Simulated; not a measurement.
# Mg2Cr4O8, r2SCAN: a self-consistent calculation at fixed positions

Program: an electronic-structure code (development build), plane waves with its own PAW datasets. The cell is a known structure type with other elements put in, then strained and with its atoms displaced. It was generated, and needn't be a real material.

## Input

Lengths are in Å, energies in eV and positions fractional. Keys for the starting density, mixing and convergence are left out.

```yaml
crystal:
  lattice:
    - [-0.05163, 4.077251, 4.230951]
    - [4.236913, -0.076154, 4.255475]
    - [4.214559, 4.07942, -0.0538]
  atoms:
    - { symbol: Mg, position: [0.000786, 0.003064, 0.01845] }
    - { symbol: Mg, position: [0.235318, 0.26162, 0.253869] }
    - { symbol: Cr, position: [0.594694, 0.655156, 0.632461] }
    - { symbol: Cr, position: [0.076336, 0.629188, 0.64753] }
    - { symbol: Cr, position: [0.600829, 0.660171, 0.12272] }
    - { symbol: Cr, position: [0.632116, 0.112335, 0.616584] }
    - { symbol: O, position: [0.354611, 0.374832, 0.360989] }
    - { symbol: O, position: [0.39811, 0.87173, 0.861312] }
    - { symbol: O, position: [0.387454, 0.37535, 0.862369] }
    - { symbol: O, position: [0.854223, 0.348424, 0.877669] }
    - { symbol: O, position: [0.869105, 0.395039, 0.372278] }
    - { symbol: O, position: [0.859107, 0.904964, 0.896033] }
    - { symbol: O, position: [0.346663, 0.884738, 0.394356] }
    - { symbol: O, position: [0.860559, 0.875212, 0.343773] }
kpoints:
  mp_grid: { grid: [4, 4, 4], shift: [0.5, 0.5, 0.0] }
magnetization:
  spin_polarized: false
scf:
  occupations: { method: gaussian, width: 0.0265 }
  lower_state_search: "off"
hamiltonian:
  pseudopotentials: { kind: paw }
  xc: r2scan
basis:
  ecutwfc: 500
```

## Result

- Free energy: -21932.2359 eV per cell, -1566.5883 eV per atom (its zero depends on the PAW datasets)
- Energy extrapolated to zero smearing: -21932.2358 eV per cell
- Valence electrons: 124
- k-points at the start of the run: 32
- Spin: not polarised

Electrons near each atom are the smooth valence density's integral over a sphere (radii in Å: Mg 1.40, Cr 1.40, O 0.95). The spheres may overlap, only waves up to 11 Å⁻¹ are summed, and the values aren't ionic charges.

| Atom | Electrons |
|---|---|
| Mg 1 | 11.95 |
| Mg 2 | 11.42 |
| Cr 3 | 13.73 |
| Cr 4 | 13.12 |
| Cr 5 | 13.40 |
| Cr 6 | 13.33 |
| O 7 | 5.74 |
| O 8 | 5.81 |
| O 9 | 5.68 |
| O 10 | 5.70 |
| O 11 | 5.69 |
| O 12 | 5.69 |
| O 13 | 5.72 |
| O 14 | 5.77 |

Long-wave Fourier components of the smooth valence density, as the integral over the cell of the density times exp(-iG·r), in electrons:

| h k l | d, Å | Re | Im |
|---|---|---|---|
| 0 1 0 | 4.911 | -3.08 | 10.6 |
| 0 0 1 | 4.874 | -6.26 | 7.51 |
| 1 0 0 | 4.871 | -8.16 | 9.36 |
| 1 1 1 | 4.792 | -2.36 | -6.43 |
| 1 1 0 | 4.269 | -3.49 | -0.44 |
| 0 1 1 | 4.251 | -1.26 | -0.23 |
| 1 0 1 | 4.115 | -2.43 | -1.51 |
| 1 0 -1 | 3.023 | 14.7 | 2.98 |
| 1 2 1 | 3.002 | 14.8 | -3.18 |
| 0 1 -1 | 2.991 | 14.4 | 0.53 |
| 1 -1 0 | 2.983 | 13.4 | 7.23 |
| 2 1 1 | 2.936 | 14.6 | -0.55 |
| 1 1 2 | 2.931 | 14.7 | -1.21 |
| 1 1 -1 | 2.579 | 19.8 | -15.7 |

This state isn't known to be the ground state. Spin polarisation was switched off, and a magnetic state may lie much lower.
